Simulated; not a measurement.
# CuRb3Be2F8, r2SCAN: a self-consistent calculation at fixed positions

Program: an electronic-structure code (development build), plane waves with its own PAW datasets. The cell is a known structure type with other elements put in, at an estimated volume. It was generated, and needn't be a real material.

## Input

Lengths are in Å, energies in eV and positions fractional. Keys for the starting density, mixing and convergence are left out.

```yaml
crystal:
  lattice:
    - [5.8085126, 0.0, 0.0]
    - [-2.9042563, 5.03032123, 0.0]
    - [0.0, 0.0, 7.56057122]
  atoms:
    - { symbol: Cu, position: [0.0, 0.0, 0.0] }
    - { symbol: Rb, position: [0.0, 0.0, 0.5] }
    - { symbol: Rb, position: [0.3333, 0.6667, 0.145] }
    - { symbol: Rb, position: [0.6667, 0.3333, 0.855] }
    - { symbol: Be, position: [0.3333, 0.6667, 0.743] }
    - { symbol: Be, position: [0.6667, 0.3333, 0.257] }
    - { symbol: F, position: [0.3333, 0.6667, 0.542] }
    - { symbol: F, position: [0.6667, 0.3333, 0.458] }
    - { symbol: F, position: [0.188, 0.812, 0.827] }
    - { symbol: F, position: [0.188, 0.376, 0.827] }
    - { symbol: F, position: [0.624, 0.812, 0.827] }
    - { symbol: F, position: [0.812, 0.188, 0.173] }
    - { symbol: F, position: [0.376, 0.188, 0.173] }
    - { symbol: F, position: [0.812, 0.624, 0.173] }
kpoints:
  mp_grid: { grid: [4, 4, 3], shift: [0.0, 0.0, 0.5] }
magnetization:
  spin_polarized: false
scf:
  occupations: { method: methfessel_paxton, width: 0.0218 }
  lower_state_search: "off"
hamiltonian:
  pseudopotentials: { kind: paw }
  xc: r2scan
basis:
  ecutwfc: 500
```

## Result

- Free energy: -23148.2093 eV per cell, -1653.4435 eV per atom (its zero depends on the PAW datasets)
- Energy extrapolated to zero smearing: -23148.2093 eV per cell
- Valence electrons: 106
- k-points at the start of the run: 17
- Spin: not polarised

Electrons near each atom are the smooth valence density's integral over a sphere (radii in Å: Cu 1.40, Rb 1.40, Be 1.31, F 0.96). The spheres may overlap, only waves up to 11 Å⁻¹ are summed, and the values aren't ionic charges.

| Atom | Electrons |
|---|---|
| Cu 1 | 18.06 |
| Rb 2 | 7.45 |
| Rb 3 | 7.47 |
| Rb 4 | 7.47 |
| Be 5 | 5.38 |
| Be 6 | 5.38 |
| F 7 | 6.78 |
| F 8 | 6.78 |
| F 9 | 6.78 |
| F 10 | 6.78 |
| F 11 | 6.78 |
| F 12 | 6.78 |
| F 13 | 6.78 |
| F 14 | 6.78 |

Long-wave Fourier components of the smooth valence density, as its integral over the cell times exp(-iG·r), in electrons:

| h k l | d, Å | Re | Im |
|---|---|---|---|
| 0 0 1 | 7.561 | 25.5 | 0.00 |
| 0 1 0 | 5.030 | 9.95 | 0.00 |
| 1 0 0 | 5.030 | 9.95 | 0.00 |
| 1 -1 0 | 5.030 | 9.93 | 0.00 |
| 0 1 1 | 4.188 | 4.25 | 0.00 |
| 0 1 -1 | 4.188 | 22.6 | 0.00 |
| 1 0 1 | 4.188 | 22.6 | 0.00 |
| 1 0 -1 | 4.188 | 4.25 | 0.00 |
| 1 -1 1 | 4.188 | 4.25 | 0.00 |
| 1 -1 -1 | 4.188 | 22.6 | 0.00 |
| 0 0 2 | 3.780 | 7.00 | 0.00 |
| 0 1 2 | 3.022 | 16.8 | 0.00 |
| 0 1 -2 | 3.022 | 13.7 | 0.00 |
| 1 0 2 | 3.022 | 13.7 | 0.00 |

This state isn't known to be the ground state.
